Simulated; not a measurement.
# Si4Co2Tb2, r2SCAN: a self-consistent calculation at fixed positions

Program: an electronic-structure code (development build), plane waves with its own PAW datasets. The cell is strained, with displaced atoms. It was generated, and needn't be a real material.

## Input

Lengths are in Å, energies in eV and positions fractional. Keys for the starting density, mixing and convergence are left out.

```yaml
crystal:
  lattice:
    - [3.893137, -0.032657, -0.142714]
    - [2.012571, -8.397014, -0.04159]
    - [0.140518, 0.014502, -3.958804]
  atoms:
    - { symbol: Si, position: [0.766817, 0.480763, 0.718145] }
    - { symbol: Si, position: [0.258259, 0.504688, 0.23857] }
    - { symbol: Co, position: [0.291533, 0.353739, 0.712712] }
    - { symbol: Co, position: [0.744232, 0.61045, 0.305016] }
    - { symbol: Tb, position: [0.173405, 0.782221, 0.77909] }
    - { symbol: Tb, position: [0.927962, 0.206869, 0.233756] }
    - { symbol: Si, position: [0.405264, 0.11109, 0.72323] }
    - { symbol: Si, position: [0.598552, 0.883648, 0.261868] }
kpoints:
  mp_grid: { grid: [5, 2, 5], shift: [0.5, 0.0, 0.0] }
magnetization:
  spin_polarized: false
scf:
  occupations: { method: fermi_dirac }
  lower_state_search: standard
hamiltonian:
  pseudopotentials: { kind: paw }
  xc: r2scan
basis:
  ecutwfc: 500
```

## Result

- Free energy: -32724.9067 eV per cell, -4090.6133 eV per atom (its zero depends on the PAW datasets)
- Energy extrapolated to zero smearing: -32724.7829 eV per cell
- Valence electrons: 88
- k-points at the start of the run: 26
- Spin: not polarised

Electrons near each atom are the smooth valence density's integral over a sphere (radii in Å: Si 1.40, Co 1.39, Tb 1.40). The spheres may overlap, only waves up to 11 Å⁻¹ are summed, and the values aren't ionic charges.

| Atom | Electrons |
|---|---|
| Si 1 | 4.38 |
| Si 2 | 4.15 |
| Co 3 | 17.61 |
| Co 4 | 17.68 |
| Tb 5 | 16.90 |
| Tb 6 | 16.92 |
| Si 7 | 3.76 |
| Si 8 | 3.40 |

Long-wave Fourier components of the smooth valence density, as its integral over the cell times exp(-iG·r), in electrons:

| h k l | d, Å | Re | Im |
|---|---|---|---|
| 0 1 0 | 8.380 | -15.8 | -2.49 |
| 0 2 0 | 4.190 | -21.9 | -1.61 |
| 0 0 1 | 3.951 | -4.99 | 0.23 |
| 1 1 0 | 3.799 | 1.34 | -6.53 |
| 1 0 0 | 3.771 | 11.5 | -5.61 |
| 0 1 -1 | 3.585 | 10.1 | -0.27 |
| 0 1 1 | 3.562 | 2.58 | 1.74 |
| 1 2 0 | 3.215 | 16.4 | 4.87 |
| 1 -1 0 | 3.165 | 8.43 | -0.49 |
| 0 2 -1 | 2.886 | 28.6 | 7.58 |
| 0 2 1 | 2.863 | -34.5 | -4.27 |
| 1 1 1 | 2.837 | -20.9 | 3.91 |
| 1 0 1 | 2.831 | 39.8 | -10.3 |
| 0 3 0 | 2.793 | 0.51 | 4.45 |

This state isn't known to be the ground state.
